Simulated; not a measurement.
# Na2Ta2Ge2O10, a composed functional: a self-consistent calculation at fixed positions

Program: an electronic-structure code (development build), plane waves with its own PAW datasets. The cell is a slab in vacuum. It was generated, and needn't be a real material.

## Input

Lengths are in Å, energies in eV and positions fractional. Keys for the starting density, mixing and convergence are left out.

```yaml
crystal:
  lattice:
    - [7.336065, 0.0, 0.0]
    - [1.414381, -5.555243, 0.0]
    - [0.0, 0.0, 16.319058]
  atoms:
    - { symbol: Na, position: [0.45115, 0.402801, 0.257408] }
    - { symbol: Na, position: [0.802616, 0.267031, 0.055579] }
    - { symbol: Ta, position: [0.137406, 0.834537, 0.15634] }
    - { symbol: Ta, position: [0.619262, 0.850949, 0.153834] }
    - { symbol: Ge, position: [0.968281, 0.42393, 0.253218] }
    - { symbol: Ge, position: [0.294639, 0.261117, 0.057182] }
    - { symbol: O, position: [0.400179, 0.763594, 0.180061] }
    - { symbol: O, position: [0.876486, 0.897517, 0.140365] }
    - { symbol: O, position: [0.619361, 0.728231, 0.041734] }
    - { symbol: O, position: [0.082972, 0.128102, 0.221745] }
    - { symbol: O, position: [0.633782, 0.957637, 0.268689] }
    - { symbol: O, position: [0.145028, 0.546722, 0.085048] }
    - { symbol: O, position: [0.083117, 0.614536, 0.25712] }
    - { symbol: O, position: [0.777386, 0.490701, 0.187558] }
    - { symbol: O, position: [0.171633, 0.028338, 0.063927] }
    - { symbol: O, position: [0.481591, 0.192029, 0.123909] }
kpoints:
  mp_grid: { grid: [3, 3, 1], shift: [0.0, 0.5, 0.0] }
magnetization:
  spin_polarized: false
scf:
  occupations: { method: cold, width: 0.0365 }
  lower_state_search: "off"
hamiltonian:
  pseudopotentials: { kind: paw }
  xc: { exchange: r2scan, correlation: pbe }
basis:
  ecutwfc: 500
```

## Result

- Free energy: -37155.4181 eV per cell, -2322.2136 eV per atom (its zero depends on the PAW datasets)
- Energy extrapolated to zero smearing: -37155.4225 eV per cell
- Valence electrons: 132
- k-points at the start of the run: 5
- Spin: not polarised

Electrons near each atom are the smooth valence density's integral over a sphere (radii in Å: Na 1.40, Ta 1.40, Ge 1.40, O 0.95). The spheres may overlap, only waves up to 11 Å⁻¹ are summed, and the values aren't ionic charges.

| Atom | Electrons |
|---|---|
| Na 1 | 8.20 |
| Na 2 | 8.17 |
| Ta 3 | 11.99 |
| Ta 4 | 11.92 |
| Ge 5 | 15.12 |
| Ge 6 | 14.14 |
| O 7 | 5.95 |
| O 8 | 5.88 |
| O 9 | 5.60 |
| O 10 | 5.82 |
| O 11 | 5.58 |
| O 12 | 5.76 |
| O 13 | 5.98 |
| O 14 | 5.76 |
| O 15 | 5.82 |
| O 16 | 5.83 |

Long-wave Fourier components of the smooth valence density, as its integral over the cell times exp(-iG·r), in electrons:

| h k l | d, Å | Re | Im |
|---|---|---|---|
| 0 0 1 | 16.319 | 64.0 | -95.7 |
| 0 0 2 | 8.159 | -27.6 | -66.7 |
| 1 0 0 | 7.109 | 5.45 | -6.42 |
| 1 0 1 | 6.518 | -3.81 | -14.0 |
| 1 0 -1 | 6.518 | 0.24 | 0.03 |
| 0 1 0 | 5.555 | -1.56 | -1.82 |
| 0 0 3 | 5.440 | -21.8 | -4.19 |
| 1 0 2 | 5.360 | -14.8 | -5.37 |
| 1 0 -2 | 5.360 | -3.23 | -6.46 |
| 0 1 1 | 5.259 | 10.6 | 0.80 |
| 0 1 -1 | 5.259 | 3.51 | -7.09 |
| 1 1 0 | 5.019 | -16.5 | -2.13 |
| 1 1 1 | 4.797 | -6.57 | 7.81 |
| 1 1 -1 | 4.797 | -6.23 | -14.2 |

This state isn't known to be the ground state.
